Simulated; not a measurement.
# SrF6Cr, PBE +U: a self-consistent calculation at fixed positions

Program: an electronic-structure code (development build), plane waves with its own PAW datasets. The cell is a known structure type with other elements put in, then strained and with its atoms displaced. It was generated, and needn't be a real material.

## Input

Lengths are in Å, energies in eV and positions fractional. Keys for the starting density, mixing and convergence are left out.

```yaml
crystal:
  lattice:
    - [3.714033, 2.162875, 2.456689]
    - [-3.631104, 2.164802, 2.327253]
    - [0.043134, -4.188337, 2.26807]
  atoms:
    - { symbol: Sr, position: [0.497893, 0.499981, 0.492696] }
    - { symbol: F, position: [0.257029, 0.895282, 0.255337] }
    - { symbol: F, position: [0.259564, 0.256194, 0.898634] }
    - { symbol: F, position: [0.894677, 0.262712, 0.259095] }
    - { symbol: F, position: [0.736287, 0.098879, 0.741283] }
    - { symbol: F, position: [0.115585, 0.736258, 0.735538] }
    - { symbol: F, position: [0.74224, 0.748239, 0.112679] }
    - { symbol: Cr, position: [0.998659, 0.991671, 0.99475] }
kpoints:
  mp_grid: { grid: [4, 4, 4], shift: [0.0, 0.5, 0.0] }
magnetization:
  spin_polarized: true
scf:
  occupations: { method: fermi_dirac, width: 0.121 }
hamiltonian:
  pseudopotentials: { kind: paw }
  xc: pbe
  hubbard:
    projectors: all-electron-ortho-atomic
    sites: [{ species: Cr, l: d, u_eff: 5.35 }]
basis:
  ecutwfc: 420
```

## Result

- Free energy: -11775.2079 eV per cell, -1471.9010 eV per atom (its zero depends on the PAW datasets)
- Energy extrapolated to zero smearing: -11775.2073 eV per cell
- Valence electrons: 66
- k-points at the start of the run: 32
- Spin: collinear
- Total spin moment of the cell: about 2.0 μB

Electrons near each atom are the smooth valence density's integral over a sphere (radii in Å: Sr 1.40, F 0.96, Cr 1.40). The spheres may overlap, only waves up to 11 Å⁻¹ are summed, and the values aren't ionic charges. The spin moments are the program's own, from other spheres that don't overlap.

| Atom | Electrons | Spin moment, μB |
|---|---|---|
| Sr 1 | 7.87 | 0.00 |
| F 2 | 6.73 | -0.02 |
| F 3 | 6.72 | -0.01 |
| F 4 | 6.73 | -0.01 |
| F 5 | 6.72 | -0.02 |
| F 6 | 6.74 | 0.00 |
| F 7 | 6.73 | -0.01 |
| Cr 8 | 15.18 | 1.66 |

Eigenvalues of the Hubbard occupation matrices (spin up; spin down):

- Cr 8 3d: 0.28 0.35 0.36 0.97 0.98; 0.12 0.13 0.17 0.28 0.29

Long-wave Fourier components of the smooth valence density, as its integral over the cell times exp(-iG·r), in electrons:

| h k l | d, Å | Re | Im |
|---|---|---|---|
| 1 0 0 | 4.840 | 12.9 | -0.33 |
| 0 1 0 | 4.695 | 13.4 | 0.75 |
| 0 0 1 | 4.627 | 13.0 | -0.33 |
| 1 -1 0 | 3.671 | 11.5 | 0.02 |
| 0 1 -1 | 3.669 | 12.4 | -0.46 |
| 1 0 -1 | 3.664 | 11.4 | -0.13 |
| 1 1 0 | 3.133 | 15.4 | 0.90 |
| 1 0 1 | 3.096 | 15.9 | -0.06 |
| 0 1 1 | 3.017 | 15.6 | 0.62 |
| 1 1 -1 | 2.938 | 13.7 | 0.14 |
| 1 -1 1 | 2.910 | 13.4 | -0.86 |
| 1 -1 -1 | 2.842 | 13.9 | 0.12 |
| 2 0 0 | 2.420 | -5.89 | -0.18 |
| 1 1 1 | 2.348 | -19.5 | 0.64 |

This state isn't known to be the ground state.
